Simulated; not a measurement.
# Ga2Sb2, HSE06 with spin-orbit coupling: a self-consistent calculation at fixed positions

Program: an electronic-structure code (development build), plane waves with its own PAW datasets. The cell is strained, with displaced atoms. It was generated, and needn't be a real material.

## Input

Lengths are in Å, energies in eV and positions fractional. Keys for the starting density, mixing and convergence are left out.

```yaml
crystal:
  lattice:
    - [-3.211237, -0.015955, 3.09568]
    - [3.229543, 0.024169, 3.113986]
    - [0.040124, 6.319228, 0.008213]
  atoms:
    - { symbol: Ga, position: [0.030272, 0.983737, 0.982487] }
    - { symbol: Ga, position: [0.582609, 0.50346, 0.455906] }
    - { symbol: Sb, position: [0.978466, 0.530462, 0.218453] }
    - { symbol: Sb, position: [0.473675, 0.063925, 0.726701] }
kpoints:
  mp_grid: { grid: [2, 2, 2], shift: [0, 0, 0] }
magnetization:
  noncollinear: true
  spin_orbit: true
scf:
  occupations: { method: fermi_dirac }
hamiltonian:
  pseudopotentials: { kind: paw_fr }
  xc: hse06
basis:
  ecutwfc: 420
```

## Result

The hybrid ran on the mesh above. Its free energy and density were then corrected to a 4×4×3 mesh, by adding the change that a PBE run showed between the two meshes.

- Free energy: -20538.1877 eV per cell, -5134.5469 eV per atom (its zero depends on the PAW datasets)
- Valence electrons: 56
- k-points at the start of the run: 8
- Spin: spinor wavefunctions, with every site's spin moment under 0.01 μB

Electrons near each atom are the smooth valence density's integral over a sphere (radii in Å: Ga 1.40, Sb 1.40). The spheres may overlap, only waves up to 11 Å⁻¹ are summed, and the values aren't ionic charges.

| Atom | Electrons |
|---|---|
| Ga 1 | 11.93 |
| Ga 2 | 12.00 |
| Sb 3 | 13.28 |
| Sb 4 | 13.16 |

Long-wave Fourier components of the smooth valence density, as its integral over the cell times exp(-iG·r), in electrons:

| h k l | d, Å | Re | Im |
|---|---|---|---|
| 0 0 1 | 6.319 | 1.03 | -1.77 |
| 0 1 0 | 4.483 | -0.75 | -0.97 |
| 1 0 0 | 4.457 | 1.25 | 2.94 |
| 0 1 1 | 3.675 | 21.9 | 24.9 |
| 1 0 -1 | 3.654 | 17.0 | 10.6 |
| 0 1 -1 | 3.638 | 10.2 | -21.4 |
| 1 0 1 | 3.631 | 26.0 | -22.5 |
| 1 -1 0 | 3.220 | 0.35 | -15.2 |
| 0 0 2 | 3.159 | -0.45 | 0.64 |
| 1 1 0 | 3.105 | -0.93 | -2.91 |
| 1 -1 -1 | 2.884 | -0.53 | 2.02 |
| 1 -1 1 | 2.855 | 1.35 | 1.28 |
| 1 1 1 | 2.789 | -1.63 | 2.43 |
| 1 1 -1 | 2.784 | 3.59 | 4.24 |

This state isn't known to be the ground state.
